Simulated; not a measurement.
# HSe, r2SCAN: a self-consistent calculation at fixed positions

Program: an electronic-structure code (development build), plane waves with its own PAW datasets. The cell is a known structure type with other elements put in, at an estimated volume. It was generated, and needn't be a real material.

## Input

Lengths are in Å, energies in eV and positions fractional. Keys for the starting density, mixing and convergence are left out.

```yaml
crystal:
  lattice:
    - [0.0, 2.504306, 2.504306]
    - [2.504306, 0.0, 2.504306]
    - [2.504306, 2.504306, 0.0]
  atoms:
    - { symbol: H, position: [0.0, 0.0, 0.0] }
    - { symbol: Se, position: [0.5, 0.5, 0.5] }
kpoints:
  mp_grid: { grid: [6, 6, 6], shift: [0.0, 0.0, 0.0] }
magnetization:
  spin_polarized: false
scf:
  occupations: { method: cold, width: 0.0162 }
  lower_state_search: "off"
hamiltonian:
  pseudopotentials: { kind: paw }
  xc: r2scan
basis:
  ecutwfc: 500
```

## Result

- Free energy: -5491.4161 eV per cell, -2745.7081 eV per atom (its zero depends on the PAW datasets)
- Energy extrapolated to zero smearing: -5491.4158 eV per cell
- Valence electrons: 17
- k-points at the start of the run: 16
- Spin: not polarised

Electrons near each atom are the smooth valence density's integral over a sphere (radii in Å: H 0.66, Se 1.40). The spheres may overlap, only waves up to 11 Å⁻¹ are summed, and the values aren't ionic charges.

| Atom | Electrons |
|---|---|
| H 1 | 0.41 |
| Se 2 | 14.59 |

Long-wave Fourier components of the smooth valence density, as its integral over the cell times exp(-iG·r), in electrons:

| h k l | d, Å | Re | Im |
|---|---|---|---|
| 0 1 0 | 2.892 | -10.0 | 0.00 |
| 1 0 0 | 2.892 | -10.0 | 0.00 |
| 1 1 1 | 2.892 | -10.0 | 0.00 |
| 0 0 1 | 2.892 | -10.0 | 0.00 |
| 0 1 1 | 2.504 | 9.89 | 0.00 |
| 1 0 1 | 2.504 | 9.89 | 0.00 |
| 1 1 0 | 2.504 | 9.89 | 0.00 |
| 1 2 1 | 1.771 | 7.07 | 0.00 |
| 1 -1 0 | 1.771 | 7.07 | 0.00 |
| 2 1 1 | 1.771 | 7.07 | 0.00 |
| 0 1 -1 | 1.771 | 7.07 | 0.00 |
| 1 0 -1 | 1.771 | 7.07 | 0.00 |
| 1 1 2 | 1.771 | 7.07 | 0.00 |
| 0 2 1 | 1.510 | -5.56 | 0.00 |

This state isn't known to be the ground state.
